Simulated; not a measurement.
# CuCe7O16, r2SCAN: a self-consistent calculation at fixed positions

Program: an electronic-structure code (development build), plane waves with its own PAW datasets. The cell is a crystal's, with a point defect. It was generated, and needn't be a real material.

## Input

Lengths are in Å, energies in eV and positions fractional. Keys for the starting density, mixing and convergence are left out.

```yaml
crystal:
  lattice:
    - [0.0, 5.43112516, 5.43112516]
    - [5.43112516, 0.0, 5.43112516]
    - [5.43112516, 5.43112516, 0.0]
  atoms:
    - { symbol: Cu, position: [0.0, 0.0, 0.0], spin: 1.0 }
    - { symbol: Ce, position: [0.0, 0.0, 0.5] }
    - { symbol: Ce, position: [0.0, 0.5, 0.0] }
    - { symbol: Ce, position: [0.0, 0.5, 0.5] }
    - { symbol: Ce, position: [0.5, 0.0, 0.0] }
    - { symbol: Ce, position: [0.5, 0.0, 0.5] }
    - { symbol: Ce, position: [0.5, 0.5, 0.0] }
    - { symbol: Ce, position: [0.5, 0.5, 0.5] }
    - { symbol: O, position: [0.125, 0.125, 0.125] }
    - { symbol: O, position: [0.125, 0.125, 0.625] }
    - { symbol: O, position: [0.125, 0.625, 0.125] }
    - { symbol: O, position: [0.125, 0.625, 0.625] }
    - { symbol: O, position: [0.625, 0.125, 0.125] }
    - { symbol: O, position: [0.625, 0.125, 0.625] }
    - { symbol: O, position: [0.625, 0.625, 0.125] }
    - { symbol: O, position: [0.625, 0.625, 0.625] }
    - { symbol: O, position: [0.375, 0.375, 0.375] }
    - { symbol: O, position: [0.375, 0.375, 0.875] }
    - { symbol: O, position: [0.375, 0.875, 0.375] }
    - { symbol: O, position: [0.375, 0.875, 0.875] }
    - { symbol: O, position: [0.875, 0.375, 0.375] }
    - { symbol: O, position: [0.875, 0.375, 0.875] }
    - { symbol: O, position: [0.875, 0.875, 0.375] }
    - { symbol: O, position: [0.875, 0.875, 0.875] }
kpoints:
  mp_grid: { grid: [3, 3, 3], shift: [0.0, 0.0, 0.0] }
magnetization:
  spin_polarized: true
scf:
  occupations: { method: gaussian, width: 0.0273 }
hamiltonian:
  pseudopotentials: { kind: paw }
  xc: r2scan
basis:
  ecutwfc: 500
total_charge: -2
```

## Result

- Free energy: -61868.9427 eV per cell, -2577.8726 eV per atom (its zero depends on the PAW datasets)
- Energy extrapolated to zero smearing: -61868.9427 eV per cell
- Valence electrons: 201
- k-points at the start of the run: 14 (the crystal's symmetry wasn't imposed)
- Spin: collinear

Electrons near each atom are the smooth valence density's integral over a sphere (radii in Å: Cu 1.40, Ce 1.40, O 0.95). The spheres may overlap, only waves up to 11 Å⁻¹ are summed, and the values aren't ionic charges. The spin moments are the program's own, from other spheres that don't overlap.

| Atom | Electrons | Spin moment, μB |
|---|---|---|
| Cu 1 | 17.94 | 0.65 |
| Ce 2 | 9.43 | -0.01 |
| Ce 3 | 9.43 | 0.00 |
| Ce 4 | 9.43 | -0.01 |
| Ce 5 | 9.43 | -0.01 |
| Ce 6 | 9.43 | 0.00 |
| Ce 7 | 9.43 | -0.01 |
| Ce 8 | 9.49 | 0.00 |
| O 9 | 5.68 | 0.05 |
| O 10 | 5.68 | 0.05 |
| O 11 | 5.68 | 0.05 |
| O 12 | 5.75 | 0.00 |
| O 13 | 5.68 | 0.05 |
| O 14 | 5.75 | 0.00 |
| O 15 | 5.75 | 0.00 |
| O 16 | 5.75 | 0.00 |
| O 17 | 5.75 | 0.00 |
| O 18 | 5.75 | 0.00 |
| O 19 | 5.75 | 0.00 |
| O 20 | 5.68 | 0.05 |
| O 21 | 5.75 | 0.00 |
| O 22 | 5.68 | 0.05 |
| O 23 | 5.68 | 0.05 |
| O 24 | 5.68 | 0.05 |

Long-wave Fourier components of the smooth valence density, as its integral over the cell times exp(-iG·r), in electrons:

| h k l | d, Å | Re | Im |
|---|---|---|---|
| 0 1 0 | 6.271 | 8.40 | 0.00 |
| 1 0 0 | 6.271 | 8.40 | 0.00 |
| 1 1 1 | 6.271 | 8.40 | 0.00 |
| 0 0 1 | 6.271 | 8.40 | 0.00 |
| 0 1 1 | 5.431 | 8.63 | 0.00 |
| 1 0 1 | 5.431 | 8.61 | 0.00 |
| 1 1 0 | 5.431 | 8.63 | 0.00 |
| 1 1 2 | 3.840 | 9.39 | 0.00 |
| 1 2 1 | 3.840 | 9.40 | 0.00 |
| 1 -1 0 | 3.840 | 9.40 | 0.00 |
| 2 1 1 | 3.840 | 9.39 | 0.00 |
| 0 1 -1 | 3.840 | 9.39 | 0.00 |
| 1 0 -1 | 3.840 | 9.40 | 0.00 |
| 0 1 2 | 3.275 | 9.75 | 0.00 |

This state isn't known to be the ground state. An open f shell has many self-consistent states, and a run often ends in a higher one.
